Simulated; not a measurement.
# PdCs2I6, r2SCAN: a self-consistent calculation at fixed positions

Program: an electronic-structure code (development build), plane waves with its own PAW datasets. The cell is strained, with displaced atoms. It was generated, and needn't be a real material.

## Input

Lengths are in Å, energies in eV and positions fractional. Keys for the starting density, mixing and convergence are left out.

```yaml
crystal:
  lattice:
    - [-0.091761, 5.775954, 5.55998]
    - [5.749518, -0.053147, 5.521366]
    - [5.786349, 5.774171, -0.089979]
  atoms:
    - { symbol: Pd, position: [0.005157, 0.989235, 0.998208] }
    - { symbol: Cs, position: [0.247311, 0.251885, 0.245988] }
    - { symbol: Cs, position: [0.754179, 0.740359, 0.750076] }
    - { symbol: I, position: [0.746185, 0.249196, 0.249332] }
    - { symbol: I, position: [0.241799, 0.775731, 0.197004] }
    - { symbol: I, position: [0.248165, 0.790495, 0.744961] }
    - { symbol: I, position: [0.760834, 0.217221, 0.794104] }
    - { symbol: I, position: [0.239041, 0.244709, 0.748913] }
    - { symbol: I, position: [0.764409, 0.773637, 0.235827] }
kpoints:
  mp_grid: { grid: [3, 3, 3], shift: [0.0, 0.5, 0.0] }
magnetization:
  spin_polarized: false
scf:
  occupations: { method: methfessel_paxton, width: 0.1042 }
  lower_state_search: "off"
hamiltonian:
  pseudopotentials: { kind: paw }
  xc: r2scan
basis:
  ecutwfc: 500
```

## Result

- Free energy: -63533.6752 eV per cell, -7059.2972 eV per atom (its zero depends on the PAW datasets)
- Energy extrapolated to zero smearing: -63533.6762 eV per cell
- Valence electrons: 138
- k-points at the start of the run: 14
- Spin: not polarised

Electrons near each atom are the smooth valence density's integral over a sphere (radii in Å: Pd 1.40, Cs 1.40, I 1.40). The spheres may overlap, only waves up to 11 Å⁻¹ are summed, and the values aren't ionic charges.

| Atom | Electrons |
|---|---|
| Pd 1 | 17.38 |
| Cs 2 | 6.68 |
| Cs 3 | 6.68 |
| I 4 | 15.04 |
| I 5 | 15.14 |
| I 6 | 15.07 |
| I 7 | 15.12 |
| I 8 | 15.07 |
| I 9 | 15.12 |

Long-wave Fourier components of the smooth valence density, as its integral over the cell times exp(-iG·r), in electrons:

| h k l | d, Å | Re | Im |
|---|---|---|---|
| 1 0 0 | 6.667 | 20.6 | -0.53 |
| 0 0 1 | 6.667 | 26.3 | 0.47 |
| 0 1 0 | 6.607 | 27.8 | 0.48 |
| 1 1 1 | 6.526 | 29.1 | 0.51 |
| 0 1 1 | 5.812 | 32.0 | 5.04 |
| 1 0 1 | 5.801 | 33.7 | 1.14 |
| 1 1 0 | 5.584 | 31.5 | -0.38 |
| 1 -1 0 | 4.126 | -0.79 | -3.33 |
| 1 1 2 | 4.087 | 1.14 | 2.14 |
| 1 0 -1 | 4.073 | -2.44 | -0.18 |
| 0 1 -1 | 4.042 | 0.81 | 0.16 |
| 2 1 1 | 4.005 | -0.97 | -1.34 |
| 1 2 1 | 3.982 | -0.12 | 10.7 |
| 1 -1 -1 | 3.520 | 9.33 | -1.65 |

This state isn't known to be the ground state.
